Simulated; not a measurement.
# Ni2Sb2Mn2Pb2Se2O6, a composed functional: a self-consistent calculation at fixed positions

Program: an electronic-structure code (development build), plane waves with its own PAW datasets. The cell is a stack of two films. It was generated, and needn't be a real material.

## Input

Lengths are in Å, energies in eV and positions fractional. Keys for the starting density, mixing and convergence are left out.

```yaml
crystal:
  lattice:
    - [5.610481, 0.037909, -0.013527]
    - [-0.028946, -4.286458, 0.012871]
    - [-0.026988, -0.03363, 11.202224]
  atoms:
    - { symbol: Ni, position: [0.9704, 0.650853, 0.090295] }
    - { symbol: Ni, position: [0.464982, 0.136017, 0.271773] }
    - { symbol: Sb, position: [0.466198, 0.654459, 0.096483] }
    - { symbol: Sb, position: [0.958329, 0.142425, 0.264445] }
    - { symbol: Mn, position: [0.714673, 0.14355, 0.094762] }
    - { symbol: Mn, position: [0.218048, 0.648431, 0.274689] }
    - { symbol: Pb, position: [0.316831, 0.620005, 0.549293] }
    - { symbol: Pb, position: [0.816538, 0.19006, 0.781675] }
    - { symbol: Se, position: [0.820087, 0.134025, 0.478741] }
    - { symbol: Se, position: [0.323929, 0.706975, 0.854822] }
    - { symbol: O, position: [0.821296, 0.788085, 0.453607] }
    - { symbol: O, position: [0.326001, 0.055282, 0.882982] }
    - { symbol: O, position: [0.591596, 0.184541, 0.577072] }
    - { symbol: O, position: [0.086917, 0.648119, 0.759511] }
    - { symbol: O, position: [0.565764, 0.644992, 0.761451] }
    - { symbol: O, position: [0.063681, 0.17506, 0.572412] }
kpoints:
  mp_grid: { grid: [3, 4, 2], shift: [0.0, 0.0, 0.5] }
magnetization:
  spin_polarized: false
scf:
  occupations: { method: fermi_dirac }
  lower_state_search: "off"
hamiltonian:
  pseudopotentials: { kind: paw }
  xc: { exchange: r2scan, correlation: pbe }
basis:
  ecutwfc: 500
```

## Result

- Free energy: -70683.1773 eV per cell, -4417.6986 eV per atom (its zero depends on the PAW datasets)
- Energy extrapolated to zero smearing: -70683.0047 eV per cell
- Valence electrons: 192
- k-points at the start of the run: 12
- Spin: not polarised

Electrons near each atom are the smooth valence density's integral over a sphere (radii in Å: Ni 1.38, Sb 1.40, Mn 1.40, Pb 1.40, Se 1.40, O 0.95). The spheres may overlap, only waves up to 11 Å⁻¹ are summed, and the values aren't ionic charges.

| Atom | Electrons |
|---|---|
| Ni 1 | 17.43 |
| Ni 2 | 17.49 |
| Sb 3 | 13.27 |
| Sb 4 | 13.38 |
| Mn 5 | 14.76 |
| Mn 6 | 14.66 |
| Pb 7 | 11.76 |
| Pb 8 | 11.74 |
| Se 9 | 17.75 |
| Se 10 | 17.47 |
| O 11 | 6.04 |
| O 12 | 5.99 |
| O 13 | 5.78 |
| O 14 | 5.77 |
| O 15 | 5.76 |
| O 16 | 5.78 |

Long-wave Fourier components of the smooth valence density, as its integral over the cell times exp(-iG·r), in electrons:

| h k l | d, Å | Re | Im |
|---|---|---|---|
| 0 0 1 | 11.202 | 5.92 | -25.4 |
| 1 0 0 | 5.610 | -0.69 | 0.37 |
| 0 0 2 | 5.601 | -15.2 | -12.3 |
| 1 0 -1 | 5.026 | -10.7 | -0.19 |
| 1 0 1 | 5.007 | -3.30 | -8.09 |
| 0 1 0 | 4.286 | 7.86 | 4.15 |
| 0 1 1 | 4.011 | -21.2 | 12.8 |
| 0 1 -1 | 3.995 | -2.86 | 31.2 |
| 1 0 -2 | 3.973 | -11.9 | 23.5 |
| 1 0 2 | 3.954 | 22.9 | 14.9 |
| 0 0 3 | 3.734 | -35.4 | -2.05 |
| 1 -1 0 | 3.428 | -43.6 | 29.1 |
| 0 1 2 | 3.414 | -1.20 | 18.4 |
| 0 1 -2 | 3.394 | -2.43 | -6.91 |

This state isn't known to be the ground state.
